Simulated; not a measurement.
# Ca4Cd2As4, r2SCAN: a self-consistent calculation at fixed positions

Program: an electronic-structure code (development build), plane waves with its own PAW datasets. The cell is strained, with displaced atoms. It was generated, and needn't be a real material.

## Input

Lengths are in Å, energies in eV and positions fractional. Keys for the starting density, mixing and convergence are left out.

```yaml
crystal:
  lattice:
    - [4.31688, 0.016308, 0.002578]
    - [2.127257, -8.208042, -0.056586]
    - [-0.004265, -0.050081, -7.055946]
  atoms:
    - { symbol: Ca, position: [0.288275, 0.408386, 0.441676] }
    - { symbol: Ca, position: [0.66491, 0.594787, 0.941951] }
    - { symbol: Ca, position: [0.452578, 0.073832, 0.778482] }
    - { symbol: Ca, position: [0.518837, 0.936743, 0.261234] }
    - { symbol: Cd, position: [0.120821, 0.804821, 0.593427] }
    - { symbol: Cd, position: [0.879244, 0.203089, 0.104752] }
    - { symbol: As, position: [0.071179, 0.882543, 0.998365] }
    - { symbol: As, position: [0.917654, 0.134168, 0.472754] }
    - { symbol: As, position: [0.348692, 0.35492, 0.016086] }
    - { symbol: As, position: [0.682639, 0.641215, 0.482299] }
kpoints:
  mp_grid: { grid: [4, 3, 3], shift: [0.5, 0.0, 0.0] }
magnetization:
  spin_polarized: false
scf:
  occupations: { method: methfessel_paxton, width: 0.0119 }
  lower_state_search: "off"
hamiltonian:
  pseudopotentials: { kind: paw }
  xc: r2scan
basis:
  ecutwfc: 500
```

## Result

- Free energy: -43291.9950 eV per cell, -4329.1995 eV per atom (its zero depends on the PAW datasets)
- Energy extrapolated to zero smearing: -43291.9950 eV per cell
- Valence electrons: 140
- k-points at the start of the run: 18
- Spin: not polarised

Electrons near each atom are the smooth valence density's integral over a sphere (radii in Å: Ca 1.40, Cd 1.40, As 1.40). The spheres may overlap, only waves up to 11 Å⁻¹ are summed, and the values aren't ionic charges.

| Atom | Electrons |
|---|---|
| Ca 1 | 8.39 |
| Ca 2 | 8.36 |
| Ca 3 | 8.45 |
| Ca 4 | 8.51 |
| Cd 5 | 18.79 |
| Cd 6 | 18.95 |
| As 7 | 14.19 |
| As 8 | 14.18 |
| As 9 | 14.31 |
| As 10 | 14.20 |

Long-wave Fourier components of the smooth valence density, as its integral over the cell times exp(-iG·r), in electrons:

| h k l | d, Å | Re | Im |
|---|---|---|---|
| 0 1 0 | 8.215 | 15.5 | -1.95 |
| 0 0 1 | 7.055 | 0.36 | -6.39 |
| 0 1 1 | 5.390 | -16.1 | -21.2 |
| 0 1 -1 | 5.316 | 18.7 | -21.6 |
| 1 0 0 | 4.183 | 13.7 | -0.11 |
| 1 1 0 | 4.167 | 26.0 | -1.47 |
| 0 2 0 | 4.108 | -16.7 | 0.51 |
| 1 0 -1 | 3.606 | -15.7 | -1.40 |
| 1 1 1 | 3.592 | -5.08 | 4.21 |
| 1 0 1 | 3.591 | 7.42 | -3.96 |
| 1 1 -1 | 3.584 | 9.40 | 5.80 |
| 0 2 1 | 3.572 | 3.04 | 18.8 |
| 0 2 -1 | 3.528 | 0.47 | 16.3 |
| 0 0 2 | 3.528 | 50.3 | -12.2 |

This state isn't known to be the ground state.
